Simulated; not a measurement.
# Zn4Pr2, r2SCAN: a self-consistent calculation at fixed positions

Program: an electronic-structure code (development build), plane waves with its own PAW datasets. The cell is a known structure type with other elements put in, at an estimated volume. It was generated, and needn't be a real material.

## Input

Lengths are in Å, energies in eV and positions fractional. Keys for the starting density, mixing and convergence are left out.

```yaml
crystal:
  lattice:
    - [0.0, 3.869111, 3.869111]
    - [3.869111, 0.0, 3.869111]
    - [3.869111, 3.869111, 0.0]
  atoms:
    - { symbol: Zn, position: [0.625, 0.625, 0.625] }
    - { symbol: Zn, position: [0.125, 0.625, 0.625] }
    - { symbol: Zn, position: [0.625, 0.625, 0.125] }
    - { symbol: Zn, position: [0.625, 0.125, 0.625] }
    - { symbol: Pr, position: [0.0, 0.0, 0.0] }
    - { symbol: Pr, position: [0.25, 0.25, 0.25] }
kpoints:
  mp_grid: { grid: [4, 4, 4], shift: [0.0, 0.0, 0.0] }
magnetization:
  spin_polarized: false
scf:
  occupations: { method: cold, width: 0.0271 }
hamiltonian:
  pseudopotentials: { kind: paw }
  xc: r2scan
basis:
  ecutwfc: 500
```

## Result

- Free energy: -27199.3472 eV per cell, -4533.2245 eV per atom (its zero depends on the PAW datasets)
- Energy extrapolated to zero smearing: -27199.3465 eV per cell
- Valence electrons: 74
- k-points at the start of the run: 36 (the crystal's symmetry wasn't imposed)
- Spin: not polarised

Electrons near each atom are the smooth valence density's integral over a sphere (radii in Å: Zn 1.40, Pr 1.40). The spheres may overlap, only waves up to 11 Å⁻¹ are summed, and the values aren't ionic charges.

| Atom | Electrons |
|---|---|
| Zn 1 | 11.39 |
| Zn 2 | 11.39 |
| Zn 3 | 11.39 |
| Zn 4 | 11.39 |
| Pr 5 | 10.47 |
| Pr 6 | 10.47 |

Long-wave Fourier components of the smooth valence density, as its integral over the cell times exp(-iG·r), in electrons:

| h k l | d, Å | Re | Im |
|---|---|---|---|
| 0 0 1 | 4.468 | -5.71 | 5.71 |
| 0 1 0 | 4.468 | -5.71 | 5.71 |
| 1 0 0 | 4.468 | -5.71 | 5.71 |
| 1 1 1 | 4.468 | -5.71 | -5.71 |
| 0 1 -1 | 2.736 | 9.49 | 0.00 |
| 1 0 -1 | 2.736 | 9.49 | 0.00 |
| 1 1 2 | 2.736 | 9.49 | 0.00 |
| 1 2 1 | 2.736 | 9.49 | 0.00 |
| 1 -1 0 | 2.736 | 9.49 | 0.00 |
| 2 1 1 | 2.736 | 9.49 | 0.00 |
| 0 1 2 | 2.333 | 13.8 | 13.8 |
| 0 2 1 | 2.333 | 13.8 | 13.8 |
| 1 0 2 | 2.333 | 13.8 | 13.8 |
| 1 1 -1 | 2.333 | 13.8 | -13.8 |

This state isn't known to be the ground state.
